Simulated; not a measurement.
# Re2B4, PBE: a self-consistent calculation at fixed positions

Program: an electronic-structure code (development build), plane waves with its own PAW datasets. The cell matches entry 2310090 of the Crystallography Open Database, at 1.048 times its volume per atom.

## Input

Lengths are in Å, energies in eV and positions fractional. Keys for the starting density, mixing and convergence are left out.

```yaml
crystal:
  lattice:
    - [1.472912, 2.551155, 0.0]
    - [-1.472912, 2.551155, 0.0]
    - [0.0, 0.0, 7.596163]
  atoms:
    - { symbol: Re, position: [0.3333, 0.3334, 0.25] }
    - { symbol: Re, position: [0.6666, 0.6667, 0.75] }
    - { symbol: B, position: [0.3333, 0.3334, 0.548] }
    - { symbol: B, position: [0.6666, 0.6667, 0.048] }
    - { symbol: B, position: [0.3333, 0.3334, 0.952] }
    - { symbol: B, position: [0.6667, 0.6667, 0.452] }
kpoints:
  mp_grid: { grid: [7, 7, 3], shift: [0.0, 0.0, 0.5] }
magnetization:
  spin_polarized: false
scf:
  occupations: { method: fermi_dirac, width: 0.02 }
  lower_state_search: "off"
hamiltonian:
  pseudopotentials: { kind: paw }
  xc: pbe
basis:
  ecutwfc: 420
```

## Result

- Free energy: -22362.3344 eV per cell, -3727.0557 eV per atom (its zero depends on the PAW datasets)
- Energy extrapolated to zero smearing: -22362.3340 eV per cell
- Valence electrons: 42
- k-points at the start of the run: 74
- Spin: not polarised

Electrons near each atom are the smooth valence density's integral over a sphere (radii in Å: Re 1.40, B 1.15). The spheres may overlap, only waves up to 11 Å⁻¹ are summed, and the values aren't ionic charges.

| Atom | Electrons |
|---|---|
| Re 1 | 14.03 |
| Re 2 | 14.03 |
| B 3 | 3.31 |
| B 4 | 3.31 |
| B 5 | 3.31 |
| B 6 | 3.31 |

Long-wave Fourier components of the smooth valence density, as its integral over the cell times exp(-iG·r), in electrons:

| h k l | d, Å | Re | Im |
|---|---|---|---|
| 0 0 2 | 3.798 | -14.1 | 0.00 |
| 0 1 0 | 2.551 | -8.81 | 0.00 |
| 1 0 0 | 2.551 | -8.81 | 0.00 |
| 1 1 0 | 2.551 | -8.80 | 0.00 |
| 0 1 1 | 2.418 | -9.86 | 0.00 |
| 0 1 -1 | 2.418 | 9.86 | 0.00 |
| 1 0 1 | 2.418 | -9.86 | 0.00 |
| 1 0 -1 | 2.418 | 9.86 | 0.00 |
| 1 1 1 | 2.418 | 9.86 | 0.00 |
| 1 1 -1 | 2.418 | -9.86 | 0.00 |
| 0 1 2 | 2.118 | 3.96 | 0.00 |
| 0 1 -2 | 2.118 | 3.96 | 0.00 |
| 1 0 2 | 2.118 | 3.96 | 0.00 |
| 1 0 -2 | 2.118 | 3.96 | 0.00 |

This state isn't known to be the ground state.
